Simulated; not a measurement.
# Pb4, PBE: a self-consistent calculation at fixed positions

Program: an electronic-structure code (development build), plane waves with its own PAW datasets. The cell is a known structure type with other elements put in, then strained and with its atoms displaced. It was generated, and needn't be a real material.

## Input

Lengths are in Å, energies in eV and positions fractional. Keys for the starting density, mixing and convergence are left out.

```yaml
crystal:
  lattice:
    - [3.239503, 2.129514, 0.006999]
    - [3.268533, -2.173439, 0.018979]
    - [-0.035019, 0.024435, -8.9205]
  atoms:
    - { symbol: Pb, position: [0.174952, 0.839599, 0.86321] }
    - { symbol: Pb, position: [0.316256, 0.709803, 0.367166] }
    - { symbol: Pb, position: [0.834471, 0.150494, 0.122609] }
    - { symbol: Pb, position: [0.668633, 0.358035, 0.607473] }
kpoints:
  mp_grid: { grid: [5, 5, 2], shift: [0.0, 0.0, 0.5] }
magnetization:
  spin_polarized: false
scf:
  occupations: { method: fermi_dirac }
  lower_state_search: "off"
hamiltonian:
  pseudopotentials: { kind: paw }
  xc: pbe
basis:
  ecutwfc: 420
```

## Result

- Free energy: -47623.6915 eV per cell, -11905.9229 eV per atom (its zero depends on the PAW datasets)
- Energy extrapolated to zero smearing: -47623.6441 eV per cell
- Valence electrons: 56
- k-points at the start of the run: 25
- Spin: not polarised

Electrons near each atom are the smooth valence density's integral over a sphere (radii in Å: Pb 1.40). The spheres may overlap, only waves up to 11 Å⁻¹ are summed, and the values aren't ionic charges.

| Atom | Electrons |
|---|---|
| Pb 1 | 12.05 |
| Pb 2 | 12.10 |
| Pb 3 | 12.07 |
| Pb 4 | 12.08 |

Long-wave Fourier components of the smooth valence density, as its integral over the cell times exp(-iG·r), in electrons:

| h k l | d, Å | Re | Im |
|---|---|---|---|
| 0 0 1 | 8.920 | -1.05 | -0.70 |
| 0 0 2 | 4.460 | 0.01 | 0.08 |
| 0 1 0 | 3.611 | 2.14 | 1.98 |
| 1 0 0 | 3.567 | 0.59 | -0.62 |
| 0 1 -1 | 3.358 | 11.9 | 1.15 |
| 0 1 1 | 3.337 | 11.8 | -2.35 |
| 1 0 1 | 3.312 | 11.2 | -0.36 |
| 1 0 -1 | 3.312 | 10.4 | -0.12 |
| 1 1 0 | 3.254 | 32.1 | -2.64 |
| 1 1 -1 | 3.064 | -1.43 | 2.30 |
| 1 1 1 | 3.049 | 0.37 | 1.46 |
| 0 0 3 | 2.973 | -2.03 | 0.72 |
| 0 1 -2 | 2.819 | 22.2 | -5.02 |
| 0 1 2 | 2.795 | -24.4 | -0.75 |

This state isn't known to be the ground state.
